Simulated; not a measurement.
# Sc3SnB, r2SCAN: a self-consistent calculation at fixed positions

Program: an electronic-structure code (development build), plane waves with its own PAW datasets. The cell is a slab in vacuum. It was generated, and needn't be a real material.

## Input

Lengths are in Å, energies in eV and positions fractional. Keys for the starting density, mixing and convergence are left out.

```yaml
crystal:
  lattice:
    - [4.604879, 0.0, 0.0]
    - [-0.011318, -4.584346, 0.0]
    - [0.0, 0.0, 14.647485]
  atoms:
    - { symbol: Sc, position: [0.974242, 0.562304, 0.248741] }
    - { symbol: Sc, position: [0.534973, 0.519497, 0.070299] }
    - { symbol: Sc, position: [0.482343, 0.060126, 0.222464] }
    - { symbol: Sn, position: [0.96003, 0.016363, 0.081162] }
    - { symbol: B, position: [0.50691, 0.583913, 0.225473] }
kpoints:
  mp_grid: { grid: [4, 4, 1], shift: [0.0, 0.5, 0.0] }
magnetization:
  spin_polarized: false
scf:
  occupations: { method: fermi_dirac }
  lower_state_search: "off"
hamiltonian:
  pseudopotentials: { kind: paw }
  xc: r2scan
basis:
  ecutwfc: 500
```

## Result

- Free energy: -12616.3256 eV per cell, -2523.2651 eV per atom (its zero depends on the PAW datasets)
- Energy extrapolated to zero smearing: -12616.2717 eV per cell
- Valence electrons: 50
- k-points at the start of the run: 8
- Spin: not polarised

Electrons near each atom are the smooth valence density's integral over a sphere (radii in Å: Sc 1.40, Sn 1.40, B 1.15). The spheres may overlap, only waves up to 11 Å⁻¹ are summed, and the values aren't ionic charges.

| Atom | Electrons |
|---|---|
| Sc 1 | 9.52 |
| Sc 2 | 9.41 |
| Sc 3 | 9.61 |
| Sn 4 | 12.29 |
| B 5 | 2.90 |

Long-wave Fourier components of the smooth valence density, as its integral over the cell times exp(-iG·r), in electrons:

| h k l | d, Å | Re | Im |
|---|---|---|---|
| 0 0 1 | 14.648 | 23.9 | -35.3 |
| 0 0 2 | 7.324 | -8.84 | -22.8 |
| 0 0 3 | 4.883 | -3.37 | -1.34 |
| 1 0 0 | 4.605 | 0.04 | 5.07 |
| 0 1 0 | 4.584 | 0.74 | 1.21 |
| 1 0 1 | 4.393 | 3.05 | 4.53 |
| 1 0 -1 | 4.393 | -2.18 | 3.05 |
| 0 1 1 | 4.375 | 4.28 | -0.02 |
| 0 1 -1 | 4.375 | 1.82 | -0.79 |
| 1 0 2 | 3.898 | 5.35 | 2.32 |
| 1 0 -2 | 3.898 | -1.01 | 1.26 |
| 0 1 2 | 3.886 | 1.96 | -5.54 |
| 0 1 -2 | 3.886 | 3.46 | 2.97 |
| 0 0 4 | 3.662 | 8.74 | -9.40 |

This state isn't known to be the ground state.
